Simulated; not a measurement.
# KTaF3, PBE with spin-orbit coupling: a self-consistent calculation at fixed positions

Program: an electronic-structure code (development build), plane waves with its own PAW datasets. The cell is a known structure type with other elements put in, at an estimated volume. It was generated, and needn't be a real material.

## Input

Lengths are in Å, energies in eV and positions fractional. Keys for the starting density, mixing and convergence are left out.

```yaml
crystal:
  lattice:
    - [4.145316, 0.0, 0.0]
    - [0.0, 4.145316, 0.0]
    - [0.0, 0.0, 4.145316]
  atoms:
    - { symbol: K, position: [0.0, 0.0, 0.0] }
    - { symbol: Ta, position: [0.5, 0.5, 0.5] }
    - { symbol: F, position: [0.5, 0.5, 0.0] }
    - { symbol: F, position: [0.0, 0.5, 0.5] }
    - { symbol: F, position: [0.5, 0.0, 0.5] }
kpoints:
  mp_grid: { grid: [4, 4, 4], shift: [0.5, 0.5, 0.5] }
magnetization:
  noncollinear: true
  spin_orbit: true
scf:
  occupations: { method: fermi_dirac, width: 0.0641 }
hamiltonian:
  pseudopotentials: { kind: paw_fr }
  xc: pbe
basis:
  ecutwfc: 420
```

## Result

- Free energy: -13918.0388 eV per cell, -2783.6078 eV per atom (its zero depends on the PAW datasets)
- Energy extrapolated to zero smearing: -13918.0006 eV per cell
- Valence electrons: 43
- k-points at the start of the run: 4
- Spin: spinor wavefunctions, with every site's spin moment under 0.01 μB

Electrons near each atom are the smooth valence density's integral over a sphere (radii in Å: K 1.40, Ta 1.40, F 0.96). The spheres may overlap, only waves up to 11 Å⁻¹ are summed, and the values aren't ionic charges.

| Atom | Electrons |
|---|---|
| K 1 | 7.88 |
| Ta 2 | 11.69 |
| F 3 | 6.77 |
| F 4 | 6.77 |
| F 5 | 6.77 |

Long-wave Fourier components of the smooth valence density, as its integral over the cell times exp(-iG·r), in electrons:

| h k l | d, Å | Re | Im |
|---|---|---|---|
| 0 0 1 | 4.145 | -8.66 | 0.00 |
| 0 1 0 | 4.145 | -8.66 | 0.00 |
| 1 0 0 | 4.145 | -8.66 | 0.00 |
| 0 1 1 | 2.931 | 6.04 | 0.00 |
| 0 1 -1 | 2.931 | 6.04 | 0.00 |
| 1 0 1 | 2.931 | 6.04 | 0.00 |
| 1 0 -1 | 2.931 | 6.04 | 0.00 |
| 1 1 0 | 2.931 | 6.04 | 0.00 |
| 1 -1 0 | 2.931 | 6.04 | 0.00 |
| 1 1 1 | 2.393 | 13.1 | 0.00 |
| 1 1 -1 | 2.393 | 13.1 | 0.00 |
| 1 -1 1 | 2.393 | 13.1 | 0.00 |
| 1 -1 -1 | 2.393 | 13.1 | 0.00 |
| 0 0 2 | 2.073 | 19.3 | 0.00 |

A later search on this cell and these settings reached a state 34 meV per atom lower, so the state above isn't the ground state.
